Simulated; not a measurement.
# Cs2Ni2Cl6, r2SCAN +U: a self-consistent calculation at fixed positions

Program: an electronic-structure code (development build), plane waves with its own PAW datasets. The cell is strained, with displaced atoms. It was generated, and needn't be a real material.

## Input

Lengths are in Å, energies in eV and positions fractional. Keys for the starting density, mixing and convergence are left out.

```yaml
crystal:
  lattice:
    - [7.043679, -0.003338, 0.005477]
    - [-3.524731, 6.047619, -0.003468]
    - [0.00454, -0.000698, 5.759046]
  atoms:
    - { symbol: Cs, position: [0.339901, 0.684852, 0.751229], spin: 0.0 }
    - { symbol: Cs, position: [0.660664, 0.310169, 0.240833], spin: 0.0 }
    - { symbol: Ni, position: [0.000784, 0.984836, 0.017471], spin: 2.0 }
    - { symbol: Ni, position: [0.98673, 0.017282, 0.502453], spin: -2.0 }
    - { symbol: Cl, position: [0.123747, 0.304639, 0.23713], spin: 0.0 }
    - { symbol: Cl, position: [0.838168, 0.14649, 0.710294], spin: 0.0 }
    - { symbol: Cl, position: [0.720237, 0.859184, 0.27596], spin: 0.0 }
    - { symbol: Cl, position: [0.860123, 0.703019, 0.731853], spin: 0.0 }
    - { symbol: Cl, position: [0.145935, 0.847417, 0.231569], spin: 0.0 }
    - { symbol: Cl, position: [0.324405, 0.16749, 0.743949], spin: 0.0 }
kpoints:
  mp_grid: { grid: [3, 3, 3], shift: [0.5, 0.0, 0.5] }
magnetization:
  spin_polarized: true
scf:
  occupations: { method: fermi_dirac }
hamiltonian:
  pseudopotentials: { kind: paw }
  xc: r2scan
  hubbard:
    projectors: all-electron-ortho-atomic
    sites: [{ species: Ni, l: d, u: 6.54, j: 0.56 }]
    double_counting: amf
basis:
  ecutwfc: 500
```

## Result

- Free energy: -29583.4039 eV per cell, -2958.3404 eV per atom (its zero depends on the PAW datasets)
- Energy extrapolated to zero smearing: -29583.4039 eV per cell
- Valence electrons: 96
- k-points at the start of the run: 14
- Spin: collinear
- Total spin moment of the cell: about 0.0 μB

Electrons near each atom are the smooth valence density's integral over a sphere (radii in Å: Cs 1.40, Ni 1.38, Cl 1.28). The spheres may overlap, only waves up to 11 Å⁻¹ are summed, and the values aren't ionic charges. The spin moments are the program's own, from other spheres that don't overlap.

| Atom | Electrons | Spin moment, μB |
|---|---|---|
| Cs 1 | 6.71 | 0.00 |
| Cs 2 | 6.71 | 0.00 |
| Ni 3 | 17.49 | 1.74 |
| Ni 4 | 17.86 | -1.69 |
| Cl 5 | 6.36 | 0.00 |
| Cl 6 | 6.43 | -0.01 |
| Cl 7 | 6.48 | -0.01 |
| Cl 8 | 6.34 | -0.01 |
| Cl 9 | 6.40 | 0.01 |
| Cl 10 | 6.29 | 0.00 |

Long-wave Fourier components of the smooth valence density, as its integral over the cell times exp(-iG·r), in electrons:

| h k l | d, Å | Re | Im |
|---|---|---|---|
| 1 -1 0 | 6.089 | 33.9 | 1.48 |
| 1 0 0 | 6.084 | 36.8 | 2.57 |
| 0 1 0 | 6.046 | 37.6 | -0.69 |
| 0 0 1 | 5.759 | -1.84 | -1.56 |
| 1 -1 1 | 4.187 | -1.51 | -7.23 |
| 1 0 1 | 4.185 | 1.88 | -7.65 |
| 1 -1 -1 | 4.181 | 0.32 | -4.63 |
| 1 0 -1 | 4.180 | -2.58 | -0.36 |
| 0 1 -1 | 4.170 | 1.06 | 4.82 |
| 0 1 1 | 4.170 | -3.46 | 1.03 |
| 2 -1 0 | 3.522 | 27.8 | 4.24 |
| 1 -2 0 | 3.500 | 27.2 | 0.51 |
| 1 1 0 | 3.497 | 28.8 | 3.28 |
| 2 -2 0 | 3.044 | 12.2 | 1.79 |

This state isn't known to be the ground state.
